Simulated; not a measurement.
# Co2Cl4, r2SCAN +U: a self-consistent calculation at fixed positions

Program: an electronic-structure code (development build), plane waves with its own PAW datasets. The cell is a known structure type with other elements put in, at an estimated volume. It was generated, and needn't be a real material.

## Input

Lengths are in Å, energies in eV and positions fractional. Keys for the starting density, mixing and convergence are left out.

```yaml
crystal:
  lattice:
    - [5.78374598, 0.0, 0.0]
    - [0.0, 5.78374598, 0.0]
    - [0.0, 0.0, 3.80195512]
  atoms:
    - { symbol: Co, position: [0.0, 0.0, 0.0], spin: 3.0 }
    - { symbol: Co, position: [0.5, 0.5, 0.5], spin: -3.0 }
    - { symbol: Cl, position: [0.304, 0.304, 0.0] }
    - { symbol: Cl, position: [0.696, 0.696, 0.0] }
    - { symbol: Cl, position: [0.804, 0.196, 0.5] }
    - { symbol: Cl, position: [0.196, 0.804, 0.5] }
kpoints:
  mp_grid: { grid: [3, 3, 5], shift: [0.0, 0.0, 0.5] }
magnetization:
  spin_polarized: true
scf:
  occupations: { method: fermi_dirac, width: 0.0677 }
hamiltonian:
  pseudopotentials: { kind: paw }
  xc: r2scan
  hubbard:
    projectors: all-electron-ortho-atomic
    sites: [{ species: Co, l: d, u_eff: 5.14 }]
basis:
  ecutwfc: 500
```

## Result

- Free energy: -14601.5613 eV per cell, -2433.5936 eV per atom (its zero depends on the PAW datasets)
- Energy extrapolated to zero smearing: -14601.5613 eV per cell
- Valence electrons: 62
- k-points at the start of the run: 12
- Spin: collinear
- Total spin moment of the cell: about 0.0 μB

Electrons near each atom are the smooth valence density's integral over a sphere (radii in Å: Co 1.39, Cl 1.28). The spheres may overlap, only waves up to 11 Å⁻¹ are summed, and the values aren't ionic charges. The spin moments are the program's own, from other spheres that don't overlap.

| Atom | Electrons | Spin moment, μB |
|---|---|---|
| Co 1 | 15.85 | 2.76 |
| Co 2 | 15.85 | -2.76 |
| Cl 3 | 6.29 | -0.02 |
| Cl 4 | 6.29 | -0.02 |
| Cl 5 | 6.29 | 0.02 |
| Cl 6 | 6.29 | 0.02 |

Long-wave Fourier components of the smooth valence density, as its integral over the cell times exp(-iG·r), in electrons:

| h k l | d, Å | Re | Im |
|---|---|---|---|
| 1 1 0 | 4.090 | 29.9 | 0.00 |
| 1 -1 0 | 4.090 | 29.9 | 0.00 |
| 0 1 1 | 3.177 | 20.3 | 0.00 |
| 0 1 -1 | 3.177 | 20.3 | 0.00 |
| 1 0 1 | 3.177 | 20.3 | 0.00 |
| 1 0 -1 | 3.177 | 20.3 | 0.00 |
| 0 2 0 | 2.892 | 14.0 | 0.00 |
| 2 0 0 | 2.892 | 14.0 | 0.00 |
| 1 1 1 | 2.785 | -11.1 | 0.00 |
| 1 1 -1 | 2.785 | -11.1 | 0.00 |
| 1 -1 1 | 2.785 | 11.1 | 0.00 |
| 1 -1 -1 | 2.785 | 11.1 | 0.00 |
| 1 2 0 | 2.587 | 6.54 | 0.00 |
| 1 -2 0 | 2.587 | -6.54 | 0.00 |

This state isn't known to be the ground state.
